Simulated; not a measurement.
# Fe2V6N2, PBE: a self-consistent calculation at fixed positions

Program: an electronic-structure code (development build), plane waves with its own PAW datasets. The cell is a known structure type with other elements put in, at an estimated volume. It was generated, and needn't be a real material.

## Input

Lengths are in Å, energies in eV and positions fractional. Keys for the starting density, mixing and convergence are left out.

```yaml
crystal:
  lattice:
    - [3.8783814, 0.0, 0.0]
    - [0.0, 3.8783814, 0.0]
    - [0.0, 0.0, 7.7567628]
  atoms:
    - { symbol: Fe, position: [0.0, 0.0, 0.0] }
    - { symbol: Fe, position: [0.0, 0.0, 0.5] }
    - { symbol: V, position: [0.0, 0.5, 0.25] }
    - { symbol: V, position: [0.0, 0.5, 0.75] }
    - { symbol: V, position: [0.5, 0.0, 0.25] }
    - { symbol: V, position: [0.5, 0.0, 0.75] }
    - { symbol: V, position: [0.5, 0.5, 0.0] }
    - { symbol: V, position: [0.5, 0.5, 0.5] }
    - { symbol: "N", position: [0.5, 0.5, 0.25] }
    - { symbol: "N", position: [0.5, 0.5, 0.75] }
kpoints:
  mp_grid: { grid: [5, 5, 3], shift: [0.0, 0.0, 0.0] }
magnetization:
  spin_polarized: false
scf:
  occupations: { method: tetrahedron }
hamiltonian:
  pseudopotentials: { kind: paw }
  xc: pbe
basis:
  ecutwfc: 420
```

## Result

- Free energy: -27207.8461 eV per cell, -2720.7846 eV per atom (its zero depends on the PAW datasets)
- Valence electrons: 120
- k-points at the start of the run: 12
- Spin: not polarised

Electrons near each atom are the smooth valence density's integral over a sphere (radii in Å: Fe 1.40, V 1.40, N 1.02). The spheres may overlap, only waves up to 11 Å⁻¹ are summed, and the values aren't ionic charges.

| Atom | Electrons |
|---|---|
| Fe 1 | 15.74 |
| Fe 2 | 15.74 |
| V 3 | 12.82 |
| V 4 | 12.82 |
| V 5 | 12.82 |
| V 6 | 12.82 |
| V 7 | 12.82 |
| V 8 | 12.82 |
| N 9 | 5.34 |
| N 10 | 5.34 |

Long-wave Fourier components of the smooth valence density, as its integral over the cell times exp(-iG·r), in electrons:

| h k l | d, Å | Re | Im |
|---|---|---|---|
| 0 0 2 | 3.878 | -1.37 | 0.00 |
| 0 1 0 | 3.878 | -1.36 | 0.00 |
| 1 0 0 | 3.878 | -1.36 | 0.00 |
| 0 1 2 | 2.742 | 12.3 | 0.00 |
| 0 1 -2 | 2.742 | 12.3 | 0.00 |
| 1 0 2 | 2.742 | 12.3 | 0.00 |
| 1 0 -2 | 2.742 | 12.3 | 0.00 |
| 1 1 0 | 2.742 | 12.3 | 0.00 |
| 1 -1 0 | 2.742 | 12.3 | 0.00 |
| 1 1 2 | 2.239 | 52.0 | 0.00 |
| 1 1 -2 | 2.239 | 52.0 | 0.00 |
| 1 -1 2 | 2.239 | 52.0 | 0.00 |
| 1 -1 -2 | 2.239 | 52.0 | 0.00 |
| 0 0 4 | 1.939 | 52.9 | 0.00 |

This state isn't known to be the ground state.
